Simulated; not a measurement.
# La2N2, HSE06: a self-consistent calculation at fixed positions

Program: an electronic-structure code (development build), plane waves with its own PAW datasets. The cell is strained, with displaced atoms. It was generated, and needn't be a real material.

## Input

Lengths are in Å, energies in eV and positions fractional. Keys for the starting density, mixing and convergence are left out.

```yaml
crystal:
  lattice:
    - [-2.426411, 5.237715, 2.732072]
    - [2.521944, 0.113522, 2.600562]
    - [2.623998, 2.711917, 0.011468]
  atoms:
    - { symbol: La, position: [0.027053, 0.019446, 0.929765] }
    - { symbol: La, position: [0.503296, 0.570755, 0.952208] }
    - { symbol: "N", position: [0.225092, 0.716672, 0.455955] }
    - { symbol: "N", position: [0.771227, 0.266194, 0.44044] }
kpoints:
  mp_grid: { grid: [2, 4, 4], shift: [0, 0, 0] }
magnetization:
  spin_polarized: false
scf:
  occupations: { method: methfessel_paxton, width: 0.0667 }
hamiltonian:
  pseudopotentials: { kind: paw }
  xc: hse06
basis:
  ecutwfc: 420
```

## Result

The hybrid ran on the mesh above. Its free energy and density were then corrected to a 3×6×6 mesh, by adding the change that a PBE run showed between the two meshes.

- Free energy: -13281.5427 eV per cell, -3320.3857 eV per atom (its zero depends on the PAW datasets)
- Valence electrons: 32
- k-points at the start of the run: 20
- Spin: not polarised

Electrons near each atom are the smooth valence density's integral over a sphere (radii in Å: La 1.40, N 1.02). The spheres may overlap, only waves up to 11 Å⁻¹ are summed, and the values aren't ionic charges.

| Atom | Electrons |
|---|---|
| La 1 | 8.37 |
| La 2 | 8.27 |
| N 3 | 4.89 |
| N 4 | 4.75 |

Long-wave Fourier components of the smooth valence density, as its integral over the cell times exp(-iG·r), in electrons:

| h k l | d, Å | Re | Im |
|---|---|---|---|
| 1 0 0 | 5.993 | 1.32 | -1.17 |
| 1 0 1 | 3.197 | -0.66 | -0.26 |
| 0 1 1 | 3.126 | 0.62 | 2.26 |
| 0 1 0 | 3.098 | -0.75 | 1.28 |
| 1 1 1 | 3.071 | 1.77 | -2.80 |
| 0 0 1 | 3.056 | 0.89 | 0.70 |
| 2 0 0 | 2.996 | 0.99 | -1.71 |
| 1 -1 0 | 2.898 | 0.41 | 1.69 |
| 2 0 1 | 2.633 | 12.0 | 3.27 |
| 1 1 0 | 2.626 | 11.8 | -1.84 |
| 1 -1 -1 | 2.546 | 11.1 | -3.23 |
| 2 1 1 | 2.459 | -1.97 | -0.39 |
| 1 0 -1 | 2.411 | -1.29 | -0.33 |
| 2 -1 0 | 2.296 | -0.54 | -1.33 |

This state isn't known to be the ground state.
